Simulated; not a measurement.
# Rh6P4MgCl4Ni, r2SCAN: a self-consistent calculation at fixed positions

Program: an electronic-structure code (development build), plane waves with its own PAW datasets. The cell is a stack of two films. It was generated, and needn't be a real material.

## Input

Lengths are in Å, energies in eV and positions fractional. Keys for the starting density, mixing and convergence are left out.

```yaml
crystal:
  lattice:
    - [3.624616, 0.009495, 0.026739]
    - [-0.017147, -6.404405, -0.018595]
    - [0.094611, 0.036436, 12.583688]
  atoms:
    - { symbol: Rh, position: [0.369434, 0.628006, 0.256377] }
    - { symbol: Rh, position: [0.388233, 0.430044, 0.486453] }
    - { symbol: Rh, position: [0.386747, 0.233042, 0.253169] }
    - { symbol: Rh, position: [0.876996, 0.126914, 0.44276] }
    - { symbol: Rh, position: [0.865671, 0.42061, 0.119898] }
    - { symbol: Rh, position: [0.878825, 0.733101, 0.43715] }
    - { symbol: P, position: [0.885371, 0.441803, 0.335659] }
    - { symbol: Mg, position: [0.903331, 0.913296, 0.149974] }
    - { symbol: P, position: [0.375782, 0.1979, 0.045848] }
    - { symbol: P, position: [0.381178, 0.930684, 0.342775] }
    - { symbol: P, position: [0.393234, 0.641521, 0.0578] }
    - { symbol: Cl, position: [0.267283, 0.47825, 0.840207] }
    - { symbol: Cl, position: [0.264502, 0.865407, 0.682537] }
    - { symbol: Ni, position: [0.764965, 0.667494, 0.750938] }
    - { symbol: Cl, position: [0.754589, 0.942608, 0.876917] }
    - { symbol: Cl, position: [0.761543, 0.422268, 0.639597] }
kpoints:
  mp_grid: { grid: [5, 3, 2], shift: [0.5, 0.5, 0.0] }
magnetization:
  spin_polarized: false
scf:
  occupations: { method: fermi_dirac }
  lower_state_search: "off"
hamiltonian:
  pseudopotentials: { kind: paw }
  xc: r2scan
basis:
  ecutwfc: 500
```

## Result

- Free energy: -53638.9041 eV per cell, -3352.4315 eV per atom (its zero depends on the PAW datasets)
- Energy extrapolated to zero smearing: -53638.6793 eV per cell
- Valence electrons: 178
- k-points at the start of the run: 16
- Spin: not polarised

Electrons near each atom are the smooth valence density's integral over a sphere (radii in Å: Rh 1.40, P 1.39, Mg 1.40, Cl 1.28, Ni 1.38). The spheres may overlap, only waves up to 11 Å⁻¹ are summed, and the values aren't ionic charges.

| Atom | Electrons |
|---|---|
| Rh 1 | 16.74 |
| Rh 2 | 16.21 |
| Rh 3 | 16.58 |
| Rh 4 | 16.27 |
| Rh 5 | 16.44 |
| Rh 6 | 16.40 |
| P 7 | 5.24 |
| Mg 8 | 8.82 |
| P 9 | 4.29 |
| P 10 | 5.10 |
| P 11 | 4.45 |
| Cl 12 | 6.16 |
| Cl 13 | 6.17 |
| Ni 14 | 17.62 |
| Cl 15 | 6.14 |
| Cl 16 | 6.32 |

Long-wave Fourier components of the smooth valence density, as its integral over the cell times exp(-iG·r), in electrons:

| h k l | d, Å | Re | Im |
|---|---|---|---|
| 0 0 1 | 12.582 | -24.9 | -37.2 |
| 0 1 0 | 6.404 | -30.5 | 8.03 |
| 0 0 2 | 6.291 | -16.4 | 5.29 |
| 0 1 -1 | 5.721 | 22.2 | -0.62 |
| 0 1 1 | 5.694 | -18.7 | 0.98 |
| 0 1 -2 | 4.501 | 13.1 | -28.0 |
| 0 1 2 | 4.475 | 1.15 | -6.65 |
| 0 0 3 | 4.194 | -28.2 | -29.1 |
| 1 0 0 | 3.624 | 2.33 | 16.7 |
| 0 1 -3 | 3.518 | -8.08 | 1.95 |
| 0 1 3 | 3.499 | 22.9 | 8.15 |
| 1 0 1 | 3.497 | -15.8 | 2.20 |
| 1 0 -1 | 3.469 | 15.3 | -4.18 |
| 0 2 0 | 3.202 | -4.39 | -4.78 |

This state isn't known to be the ground state.
